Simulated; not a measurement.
# NaCd4As3Be, r2SCAN: a self-consistent calculation at fixed positions

Program: an electronic-structure code (development build), plane waves with its own PAW datasets. The cell is a crystal's, with a point defect. It was generated, and needn't be a real material.

## Input

Lengths are in Å, energies in eV and positions fractional. Keys for the starting density, mixing and convergence are left out.

```yaml
crystal:
  lattice:
    - [2.25597, 3.925081, -0.083038]
    - [-2.216215, 3.902128, -0.011375]
    - [-0.193866, -2.74645, 11.432251]
  atoms:
    - { symbol: Na, position: [0.482365, 0.49108, 0.500275] }
    - { symbol: Cd, position: [0.096536, 0.091707, 0.29319] }
    - { symbol: Cd, position: [0.896753, 0.904257, 0.702232] }
    - { symbol: Cd, position: [0.315268, 0.283505, 0.902422] }
    - { symbol: Cd, position: [0.733183, 0.678754, 0.098779] }
    - { symbol: As, position: [0.211108, 0.206575, 0.665264] }
    - { symbol: As, position: [0.780332, 0.770597, 0.346171] }
    - { symbol: As, position: [0.995547, 0.987583, 0.002051] }
    - { symbol: Be, position: [0.361837, 0.394515, 0.152] }
kpoints:
  mp_grid: { grid: [5, 5, 2], shift: [0.5, 0.5, 0.0] }
magnetization:
  spin_polarized: false
scf:
  occupations: { method: fermi_dirac }
  lower_state_search: "off"
hamiltonian:
  pseudopotentials: { kind: paw }
  xc: r2scan
basis:
  ecutwfc: 500
```

## Result

- Free energy: -49247.7177 eV per cell, -5471.9686 eV per atom (its zero depends on the PAW datasets)
- Energy extrapolated to zero smearing: -49247.6736 eV per cell
- Valence electrons: 136
- k-points at the start of the run: 26
- Spin: not polarised

Electrons near each atom are the smooth valence density's integral over a sphere (radii in Å: Na 1.40, Cd 1.40, As 1.40, Be 1.31). The spheres may overlap, only waves up to 11 Å⁻¹ are summed, and the values aren't ionic charges.

| Atom | Electrons |
|---|---|
| Na 1 | 8.22 |
| Cd 2 | 18.76 |
| Cd 3 | 18.76 |
| Cd 4 | 18.71 |
| Cd 5 | 18.81 |
| As 6 | 14.14 |
| As 7 | 14.06 |
| As 8 | 14.03 |
| Be 9 | 1.45 |

Long-wave Fourier components of the smooth valence density, as its integral over the cell times exp(-iG·r), in electrons:

| h k l | d, Å | Re | Im |
|---|---|---|---|
| 0 0 1 | 11.394 | 11.9 | -1.36 |
| 0 0 2 | 5.697 | -8.31 | -1.86 |
| 1 1 -1 | 3.898 | 20.9 | 2.03 |
| 1 0 0 | 3.856 | 26.1 | 0.67 |
| 0 1 0 | 3.848 | 24.0 | -0.60 |
| 1 0 -1 | 3.833 | -15.9 | 2.70 |
| 0 0 3 | 3.798 | 41.0 | -2.07 |
| 1 1 0 | 3.794 | -17.4 | 2.38 |
| 0 1 -1 | 3.758 | -18.2 | -4.70 |
| 1 1 -2 | 3.590 | 17.6 | 4.98 |
| 0 1 1 | 3.543 | 19.0 | 2.23 |
| 1 0 1 | 3.495 | 19.9 | -1.61 |
| 1 0 -2 | 3.445 | -36.0 | 5.73 |
| 1 1 1 | 3.361 | -35.0 | 1.10 |

This state isn't known to be the ground state.
